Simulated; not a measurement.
# F6CdPdW, a composed functional: a self-consistent calculation at fixed positions

Program: an electronic-structure code (development build), plane waves with its own PAW datasets. The cell is a crystal's, with a point defect. It was generated, and needn't be a real material.

## Input

Lengths are in Å, energies in eV and positions fractional. Keys for the starting density, mixing and convergence are left out.

```yaml
crystal:
  lattice:
    - [5.356434, -0.093434, 0.040039]
    - [-2.759133, 4.57591, -0.089351]
    - [-2.667383, 1.480856, 4.767837]
  atoms:
    - { symbol: F, position: [0.24802, 0.090308, 0.747741] }
    - { symbol: F, position: [0.918172, 0.416115, 0.763429] }
    - { symbol: F, position: [0.583575, 0.747686, 0.754917] }
    - { symbol: F, position: [0.751177, 0.910153, 0.252107] }
    - { symbol: F, position: [0.074115, 0.573272, 0.248388] }
    - { symbol: F, position: [0.415052, 0.26599, 0.244123] }
    - { symbol: Cd, position: [0.499198, 0.49936, 0.506797] }
    - { symbol: Pd, position: [0.007027, 0.998346, 0.995809] }
    - { symbol: W, position: [0.879576, 0.222802, 0.428331] }
kpoints:
  mp_grid: { grid: [4, 4, 4], shift: [0.0, 0.5, 0.0] }
magnetization:
  spin_polarized: false
scf:
  occupations: { method: fermi_dirac }
  lower_state_search: "off"
hamiltonian:
  pseudopotentials: { kind: paw }
  xc: { exchange: r2scan, correlation: pbesol }
basis:
  ecutwfc: 500
```

## Result

- Free energy: -30541.7379 eV per cell, -3393.5264 eV per atom (its zero depends on the PAW datasets)
- Energy extrapolated to zero smearing: -30541.6403 eV per cell
- Valence electrons: 94
- k-points at the start of the run: 32
- Spin: not polarised

Electrons near each atom are the smooth valence density's integral over a sphere (radii in Å: F 0.96, Cd 1.40, Pd 1.40, W 1.40). The spheres may overlap, only waves up to 11 Å⁻¹ are summed, and the values aren't ionic charges.

| Atom | Electrons |
|---|---|
| F 1 | 6.79 |
| F 2 | 6.74 |
| F 3 | 6.76 |
| F 4 | 6.81 |
| F 5 | 6.99 |
| F 6 | 6.76 |
| Cd 7 | 19.03 |
| Pd 8 | 17.44 |
| W 9 | 13.14 |

Long-wave Fourier components of the smooth valence density, as its integral over the cell times exp(-iG·r), in electrons:

| h k l | d, Å | Re | Im |
|---|---|---|---|
| 0 0 1 | 4.809 | -10.2 | -3.12 |
| 1 -1 -1 | 4.415 | -0.86 | -11.1 |
| 0 1 0 | 4.356 | -1.19 | -10.1 |
| 1 0 0 | 4.326 | 5.65 | 6.14 |
| 1 -1 0 | 3.978 | 25.6 | 7.50 |
| 1 0 -1 | 3.847 | 20.1 | -2.69 |
| 0 1 1 | 3.782 | 22.9 | 7.59 |
| 0 1 -1 | 2.864 | 25.6 | 6.55 |
| 1 0 1 | 2.820 | 22.0 | -6.80 |
| 1 -1 -2 | 2.818 | 25.9 | 6.78 |
| 2 -1 -1 | 2.677 | 12.3 | -5.18 |
| 1 -2 -1 | 2.668 | 14.8 | -1.26 |
| 1 1 0 | 2.590 | 12.0 | -4.15 |
| 1 -1 1 | 2.488 | 2.87 | -3.24 |

This state isn't known to be the ground state.
